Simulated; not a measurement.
# AuCrS2, a composed functional: a self-consistent calculation at fixed positions

Program: an electronic-structure code (development build), plane waves with its own PAW datasets. The cell is strained, with displaced atoms. It was generated, and needn't be a real material.

## Input

Lengths are in Å, energies in eV and positions fractional. Keys for the starting density, mixing and convergence are left out.

```yaml
crystal:
  lattice:
    - [1.649053, 2.875072, -0.119397]
    - [-1.72702, 2.920086, -0.09849]
    - [-1.743985, 0.729916, 7.041752]
  atoms:
    - { symbol: Au, position: [0.825848, 0.337069, 0.483527] }
    - { symbol: Cr, position: [0.316785, 0.352094, 0.002634], spin: 3.0 }
    - { symbol: S, position: [0.91516, 0.129874, 0.804949] }
    - { symbol: S, position: [0.738789, 0.528931, 0.17566] }
kpoints:
  mp_grid: { grid: [6, 6, 3], shift: [0, 0, 0] }
magnetization:
  spin_polarized: true
scf:
  occupations: { method: fermi_dirac }
hamiltonian:
  pseudopotentials: { kind: paw }
  xc: { exchange: pbe, correlation: pbe, exx: { coeff: 0.27 } }
basis:
  ecutwfc: 420
```

## Result

- Free energy: -18334.3143 eV per cell, -4583.5786 eV per atom (its zero depends on the PAW datasets)
- Energy extrapolated to zero smearing: -18334.3143 eV per cell
- Valence electrons: 45
- k-points at the start of the run: 56
- Spin: collinear
- Total spin moment of the cell: about 3.0 μB

Electrons near each atom are the smooth valence density's integral over a sphere (radii in Å: Au 1.40, Cr 1.40, S 1.32). The spheres may overlap, only waves up to 11 Å⁻¹ are summed, and the values aren't ionic charges. The spin moments are the program's own, from other spheres that don't overlap.

| Atom | Electrons | Spin moment, μB |
|---|---|---|
| Au 1 | 18.06 | 0.00 |
| Cr 2 | 13.73 | 2.61 |
| S 3 | 5.63 | -0.04 |
| S 4 | 5.87 | -0.04 |

Long-wave Fourier components of the smooth valence density, as its integral over the cell times exp(-iG·r), in electrons:

| h k l | d, Å | Re | Im |
|---|---|---|---|
| 0 0 1 | 7.052 | -0.29 | -1.72 |
| 0 0 2 | 3.526 | 18.7 | 1.87 |
| 0 1 1 | 2.912 | 0.84 | 6.41 |
| 1 1 0 | 2.893 | 3.53 | -4.85 |
| 0 1 0 | 2.861 | -12.0 | -18.1 |
| 1 0 0 | 2.836 | 3.29 | 5.21 |
| 1 0 -1 | 2.814 | -9.92 | -18.0 |
| 1 1 1 | 2.737 | -11.4 | 17.2 |
| 1 1 -1 | 2.620 | -6.82 | 13.5 |
| 0 1 2 | 2.549 | -7.23 | -12.7 |
| 1 0 1 | 2.479 | -5.72 | -13.7 |
| 0 1 -1 | 2.450 | -0.74 | -1.84 |
| 1 0 -2 | 2.437 | 1.14 | -2.74 |
| 0 0 3 | 2.351 | -3.84 | -3.76 |

This state isn't known to be the ground state.
